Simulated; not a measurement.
# Si2Ir2, PBE0: a self-consistent calculation at fixed positions

Program: an electronic-structure code (development build), plane waves with its own PAW datasets. The cell is a known structure type with other elements put in, then strained and with its atoms displaced. It was generated, and needn't be a real material.

## Input

Lengths are in Å, energies in eV and positions fractional. Keys for the starting density, mixing and convergence are left out.

```yaml
crystal:
  lattice:
    - [1.700041, 3.250883, 0.062323]
    - [-1.770179, 3.291376, -0.015482]
    - [0.108615, 0.037752, 4.928205]
  atoms:
    - { symbol: Si, position: [0.355112, 0.356299, 0.213383] }
    - { symbol: Si, position: [0.59318, 0.758249, 0.722515] }
    - { symbol: Ir, position: [0.928915, 0.061489, 0.961397], spin: 1.0 }
    - { symbol: Ir, position: [0.899135, 0.046825, 0.49888], spin: 1.0 }
kpoints:
  mp_grid: { grid: [6, 6, 4], shift: [0, 0, 0] }
magnetization:
  spin_polarized: true
scf:
  occupations: { method: fermi_dirac }
hamiltonian:
  pseudopotentials: { kind: paw }
  xc: pbe0
basis:
  ecutwfc: 420
```

## Result

- Free energy: -25140.9506 eV per cell, -6285.2376 eV per atom (its zero depends on the PAW datasets)
- Energy extrapolated to zero smearing: -25140.9435 eV per cell
- Valence electrons: 42
- k-points at the start of the run: 76
- Spin: collinear, with every site's spin moment under 0.01 μB

Electrons near each atom are the smooth valence density's integral over a sphere (radii in Å: Si 1.40, Ir 1.40). The spheres may overlap, only waves up to 11 Å⁻¹ are summed, and the values aren't ionic charges.

| Atom | Electrons |
|---|---|
| Si 1 | 4.33 |
| Si 2 | 4.32 |
| Ir 3 | 16.95 |
| Ir 4 | 16.87 |

Long-wave Fourier components of the smooth valence density, as the integral over the cell of the density times exp(-iG·r), in electrons:

| h k l | d, Å | Re | Im |
|---|---|---|---|
| 0 0 1 | 4.924 | -0.26 | 3.23 |
| 1 1 0 | 3.270 | 19.9 | 4.56 |
| 0 1 0 | 3.093 | 18.8 | -6.61 |
| 1 0 0 | 3.035 | 15.6 | 10.2 |
| 1 1 1 | 2.744 | 1.50 | -0.46 |
| 1 1 -1 | 2.705 | -0.83 | -4.03 |
| 0 1 -1 | 2.658 | -0.22 | -3.29 |
| 1 0 1 | 2.639 | -1.04 | 0.05 |
| 0 1 1 | 2.582 | -0.86 | 1.34 |
| 1 0 -1 | 2.532 | 2.05 | -3.27 |
| 0 0 2 | 2.462 | 14.1 | 3.38 |
| 1 1 2 | 1.982 | 10.0 | 4.89 |
| 0 1 -2 | 1.957 | 8.69 | -5.81 |
| 1 0 2 | 1.957 | 7.61 | 7.64 |

This state isn't known to be the ground state.
